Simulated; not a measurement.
# Th6Ge4, a composed functional: a self-consistent calculation at fixed positions

Program: an electronic-structure code (development build), plane waves with its own PAW datasets. The cell matches entry 1539178 of the Crystallography Open Database, at 1.032 times its volume per atom.

## Input

Lengths are in Å, energies in eV and positions fractional. Keys for the starting density, mixing and convergence are left out.

```yaml
crystal:
  lattice:
    - [8.034806, 0.0, 0.0]
    - [0.0, 8.034806, 0.0]
    - [0.0, 0.0, 4.238206]
  atoms:
    - { symbol: Th, position: [0.0, 0.0, 0.0] }
    - { symbol: Th, position: [0.5, 0.5, 0.0] }
    - { symbol: Th, position: [0.18, 0.68, 0.5] }
    - { symbol: Th, position: [0.32, 0.18, 0.5] }
    - { symbol: Th, position: [0.82, 0.32, 0.5] }
    - { symbol: Th, position: [0.68, 0.82, 0.5] }
    - { symbol: Ge, position: [0.39, 0.89, 0.0] }
    - { symbol: Ge, position: [0.11, 0.39, 0.0] }
    - { symbol: Ge, position: [0.61, 0.11, 0.0] }
    - { symbol: Ge, position: [0.89, 0.61, 0.0] }
kpoints:
  mp_grid: { grid: [3, 3, 4], shift: [0.5, 0.5, 0.5] }
magnetization:
  spin_polarized: false
scf:
  occupations: { method: fermi_dirac, width: 0.0171 }
  lower_state_search: "off"
hamiltonian:
  pseudopotentials: { kind: paw }
  xc:
    exchange: { pbe: { weight: 1.0, kappa: 0.634, mu: 0.1048 } }
    correlation: pbesol
basis:
  ecutwfc: 420
```

## Result

- Free energy: -95064.3428 eV per cell, -9506.4343 eV per atom (its zero depends on the PAW datasets)
- Energy extrapolated to zero smearing: -95064.3326 eV per cell
- Valence electrons: 128
- k-points at the start of the run: 6
- Spin: not polarised

Electrons near each atom are the smooth valence density's integral over a sphere (radii in Å: Th 1.40, Ge 1.40). The spheres may overlap, only waves up to 11 Å⁻¹ are summed, and the values aren't ionic charges.

| Atom | Electrons |
|---|---|
| Th 1 | 8.57 |
| Th 2 | 8.57 |
| Th 3 | 8.52 |
| Th 4 | 8.52 |
| Th 5 | 8.52 |
| Th 6 | 8.52 |
| Ge 7 | 13.09 |
| Ge 8 | 13.09 |
| Ge 9 | 13.09 |
| Ge 10 | 13.09 |

Long-wave Fourier components of the smooth valence density, as its integral over the cell times exp(-iG·r), in electrons:

| h k l | d, Å | Re | Im |
|---|---|---|---|
| 1 1 0 | 5.681 | -18.7 | 0.00 |
| 1 -1 0 | 5.681 | -18.7 | 0.00 |
| 0 0 1 | 4.238 | 32.7 | 0.00 |
| 0 2 0 | 4.017 | 5.01 | 0.00 |
| 2 0 0 | 4.017 | 5.01 | 0.00 |
| 1 2 0 | 3.593 | 12.2 | 0.00 |
| 1 -2 0 | 3.593 | -12.2 | 0.00 |
| 2 1 0 | 3.593 | -12.2 | 0.00 |
| 2 -1 0 | 3.593 | 12.2 | 0.00 |
| 1 1 1 | 3.397 | -11.7 | 0.00 |
| 1 1 -1 | 3.397 | -11.7 | 0.00 |
| 1 -1 1 | 3.397 | -11.7 | 0.00 |
| 1 -1 -1 | 3.397 | -11.7 | 0.00 |
| 0 2 1 | 2.916 | 23.0 | 0.00 |

This state isn't known to be the ground state.
